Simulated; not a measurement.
# Cr2, a composed functional: a self-consistent calculation at fixed positions

Program: an electronic-structure code (development build), plane waves with its own PAW datasets. The cell is a known structure type with other elements put in, then strained and with its atoms displaced. It was generated, and needn't be a real material.

## Input

Lengths are in Å, energies in eV and positions fractional. Keys for the starting density, mixing and convergence are left out.

```yaml
crystal:
  lattice:
    - [2.757197, -0.073624, 0.049956]
    - [-1.442359, 2.337859, -0.021644]
    - [0.078121, 0.006021, 4.264341]
  atoms:
    - { symbol: Cr, position: [0.323221, 0.658832, 0.246832] }
    - { symbol: Cr, position: [0.670414, 0.322016, 0.753617] }
kpoints:
  mp_grid: { grid: [5, 5, 3], shift: [0, 0, 0] }
magnetization:
  spin_polarized: false
scf:
  occupations: { method: fermi_dirac, width: 0.0104 }
hamiltonian:
  pseudopotentials: { kind: paw }
  xc:
    exchange: pbe
    correlation: pbe
    exx: { coeff: 0.157, omega: 0.252 }
basis:
  ecutwfc: 420
```

## Result

The hybrid ran on the mesh above. Its free energy and density were then corrected to a 8×8×4 mesh, by adding the change that a PBE run showed between the two meshes.

- Free energy: -6751.1811 eV per cell, -3375.5905 eV per atom (its zero depends on the PAW datasets)
- Valence electrons: 28
- k-points at the start of the run: 38
- Spin: not polarised

Electrons near each atom are the smooth valence density's integral over a sphere (radii in Å: Cr 1.40). The spheres may overlap, only waves up to 11 Å⁻¹ are summed, and the values aren't ionic charges.

| Atom | Electrons |
|---|---|
| Cr 1 | 13.53 |
| Cr 2 | 13.53 |

Long-wave Fourier components of the smooth valence density, as its integral over the cell times exp(-iG·r), in electrons:

| h k l | d, Å | Re | Im |
|---|---|---|---|
| 0 0 1 | 4.262 | 0.48 | 0.00 |
| 1 -1 0 | 2.421 | -8.67 | 0.35 |
| 1 0 0 | 2.307 | -6.98 | -0.14 |
| 0 1 0 | 2.299 | -7.37 | -0.44 |
| 1 -1 1 | 2.132 | 11.5 | -0.48 |
| 0 0 2 | 2.131 | -13.8 | 0.04 |
| 1 -1 -1 | 2.078 | -11.5 | 0.45 |
| 1 0 1 | 2.057 | -12.0 | -0.22 |
| 0 1 1 | 2.027 | 11.3 | 0.67 |
| 0 1 -1 | 2.019 | -11.6 | -0.71 |
| 1 0 -1 | 2.002 | 11.4 | 0.24 |
| 1 -1 2 | 1.624 | 5.86 | -0.25 |
| 1 0 2 | 1.592 | 4.14 | 0.07 |
| 1 -1 -2 | 1.576 | 4.95 | -0.18 |

This state isn't known to be the ground state.
